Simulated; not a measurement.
# MnNbF6K2As2Sn2, r2SCAN: a self-consistent calculation at fixed positions

Program: an electronic-structure code (development build), plane waves with its own PAW datasets. The cell is a stack of two films. It was generated, and needn't be a real material.

## Input

Lengths are in Å, energies in eV and positions fractional. Keys for the starting density, mixing and convergence are left out.

```yaml
crystal:
  lattice:
    - [4.816328, 0.00319, -0.108469]
    - [-2.405402, 4.191883, 0.067548]
    - [-0.370227, 0.052472, 16.848162]
  atoms:
    - { symbol: Mn, position: [0.885532, 0.077522, 0.140892] }
    - { symbol: Nb, position: [0.211323, 0.75908, 0.331272] }
    - { symbol: F, position: [0.812103, 0.747344, 0.048626] }
    - { symbol: F, position: [0.227085, 0.377075, 0.047724] }
    - { symbol: F, position: [0.628136, 0.16625, 0.046478] }
    - { symbol: F, position: [0.963533, 0.455641, 0.235757] }
    - { symbol: F, position: [0.533268, 0.82617, 0.241404] }
    - { symbol: F, position: [0.190219, 0.054912, 0.238207] }
    - { symbol: K, position: [0.98985, 0.706442, 0.941661] }
    - { symbol: K, position: [0.355255, 0.359129, 0.633759] }
    - { symbol: As, position: [0.991621, 0.701606, 0.736281] }
    - { symbol: As, position: [0.322003, 0.384352, 0.448418] }
    - { symbol: Sn, position: [0.673988, 0.072646, 0.510785] }
    - { symbol: Sn, position: [0.637795, 0.036804, 0.803695] }
kpoints:
  mp_grid: { grid: [4, 4, 1], shift: [0.5, 0.0, 0.5] }
magnetization:
  spin_polarized: false
scf:
  occupations: { method: fermi_dirac, width: 0.0664 }
  lower_state_search: "off"
hamiltonian:
  pseudopotentials: { kind: paw }
  xc: r2scan
basis:
  ecutwfc: 500
```

## Result

- Free energy: -38212.7454 eV per cell, -2729.4818 eV per atom (its zero depends on the PAW datasets)
- Energy extrapolated to zero smearing: -38212.6109 eV per cell
- Valence electrons: 146
- k-points at the start of the run: 8
- Spin: not polarised

Electrons near each atom are the smooth valence density's integral over a sphere (radii in Å: Mn 1.40, Nb 1.40, F 0.96, K 1.40, As 1.40, Sn 1.40). The spheres may overlap, only waves up to 11 Å⁻¹ are summed, and the values aren't ionic charges.

| Atom | Electrons |
|---|---|
| Mn 1 | 13.64 |
| Nb 2 | 10.85 |
| F 3 | 6.65 |
| F 4 | 6.57 |
| F 5 | 6.58 |
| F 6 | 6.67 |
| F 7 | 6.67 |
| F 8 | 6.69 |
| K 9 | 7.96 |
| K 10 | 7.89 |
| As 11 | 13.89 |
| As 12 | 13.92 |
| Sn 13 | 12.05 |
| Sn 14 | 12.02 |

Long-wave Fourier components of the smooth valence density, as its integral over the cell times exp(-iG·r), in electrons:

| h k l | d, Å | Re | Im |
|---|---|---|---|
| 0 0 1 | 16.835 | 2.73 | -15.9 |
| 0 0 2 | 8.418 | -6.78 | -8.87 |
| 0 0 3 | 5.612 | -8.95 | -18.9 |
| 0 0 4 | 4.209 | 31.0 | -4.75 |
| 0 1 0 | 4.193 | 13.0 | -0.73 |
| 1 0 0 | 4.177 | 10.1 | 2.36 |
| 1 -1 0 | 4.171 | -7.82 | 10.2 |
| 1 -1 -1 | 4.089 | -18.1 | -0.14 |
| 1 0 -1 | 4.088 | 30.4 | 24.0 |
| 0 1 1 | 4.075 | 2.90 | 2.97 |
| 0 1 -1 | 4.063 | 15.1 | 13.2 |
| 1 0 1 | 4.021 | 7.27 | 16.0 |
| 1 -1 1 | 4.010 | 16.5 | -7.88 |
| 1 -1 -2 | 3.801 | 7.83 | 25.5 |

This state isn't known to be the ground state.
